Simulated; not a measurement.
# Ni16, RPBE: a self-consistent calculation at fixed positions

Program: an electronic-structure code (development build), plane waves with its own PAW datasets. The cell is a known structure type with other elements put in, then strained and with its atoms displaced. It was generated, and needn't be a real material.

## Input

Lengths are in Å, energies in eV and positions fractional. Keys for the starting density, mixing and convergence are left out.

```yaml
crystal:
  lattice:
    - [-0.10671, 6.060025, -0.06681]
    - [5.849574, -0.10671, -0.001014]
    - [2.872329, 3.035741, -5.333753]
  atoms:
    - { symbol: Ni, position: [0.246078, 0.257531, 0.507654] }
    - { symbol: Ni, position: [0.729765, 0.736777, 0.505297] }
    - { symbol: Ni, position: [0.879961, 0.391473, 0.002465] }
    - { symbol: Ni, position: [0.375163, 0.101783, 0.015566] }
    - { symbol: Ni, position: [0.114927, 0.604698, 0.002945] }
    - { symbol: Ni, position: [0.632255, 0.881281, 0.974063] }
    - { symbol: Ni, position: [0.998628, 0.016156, 0.008424] }
    - { symbol: Ni, position: [0.50258, 0.513946, 0.991749] }
    - { symbol: Ni, position: [0.816047, 0.334876, 0.698147] }
    - { symbol: Ni, position: [0.329199, 0.474279, 0.700454] }
    - { symbol: Ni, position: [0.467501, 0.961607, 0.71653] }
    - { symbol: Ni, position: [0.9774, 0.832922, 0.706755] }
    - { symbol: Ni, position: [0.673183, 0.536129, 0.285879] }
    - { symbol: Ni, position: [0.186962, 0.689145, 0.278858] }
    - { symbol: Ni, position: [0.027077, 0.187923, 0.277363] }
    - { symbol: Ni, position: [0.530432, 0.009022, 0.299791] }
kpoints:
  mp_grid: { grid: [4, 4, 4], shift: [0.0, 0.5, 0.5] }
magnetization:
  spin_polarized: false
scf:
  occupations: { method: fermi_dirac }
  lower_state_search: "off"
hamiltonian:
  pseudopotentials: { kind: paw }
  xc: rpbe
basis:
  ecutwfc: 420
```

## Result

- Free energy: -93508.6752 eV per cell, -5844.2922 eV per atom (its zero depends on the PAW datasets)
- Energy extrapolated to zero smearing: -93508.0588 eV per cell
- Valence electrons: 288
- k-points at the start of the run: 32
- Spin: not polarised

Electrons near each atom are the smooth valence density's integral over a sphere (radii in Å: Ni 1.38). The spheres may overlap, only waves up to 11 Å⁻¹ are summed, and the values aren't ionic charges.

| Atom | Electrons |
|---|---|
| Ni 1 | 17.75 |
| Ni 2 | 17.87 |
| Ni 3 | 18.72 |
| Ni 4 | 18.37 |
| Ni 5 | 18.77 |
| Ni 6 | 18.47 |
| Ni 7 | 17.84 |
| Ni 8 | 17.92 |
| Ni 9 | 17.68 |
| Ni 10 | 17.80 |
| Ni 11 | 17.76 |
| Ni 12 | 17.76 |
| Ni 13 | 17.80 |
| Ni 14 | 17.80 |
| Ni 15 | 17.80 |
| Ni 16 | 17.63 |

Long-wave Fourier components of the smooth valence density, as its integral over the cell times exp(-iG·r), in electrons:

| h k l | d, Å | Re | Im |
|---|---|---|---|
| 1 0 1 | 5.309 | 2.62 | -3.47 |
| 0 0 1 | 5.299 | 32.5 | 0.92 |
| 1 0 0 | 5.208 | -2.33 | 0.52 |
| 0 1 1 | 5.121 | 0.51 | 0.05 |
| 0 1 0 | 5.117 | -2.55 | 4.89 |
| 1 -1 0 | 4.284 | 4.37 | 6.69 |
| 1 1 1 | 4.133 | -0.80 | -1.96 |
| 1 -1 1 | 3.356 | -24.1 | 2.87 |
| 1 -1 -1 | 3.307 | -24.8 | -1.57 |
| 1 1 2 | 3.284 | -29.9 | -7.06 |
| 1 1 0 | 3.234 | -24.0 | -11.5 |
| 1 0 2 | 3.081 | -5.61 | -7.57 |
| 2 0 1 | 3.028 | -3.67 | 1.88 |
| 0 1 2 | 3.025 | -10.9 | 0.65 |

This state isn't known to be the ground state.
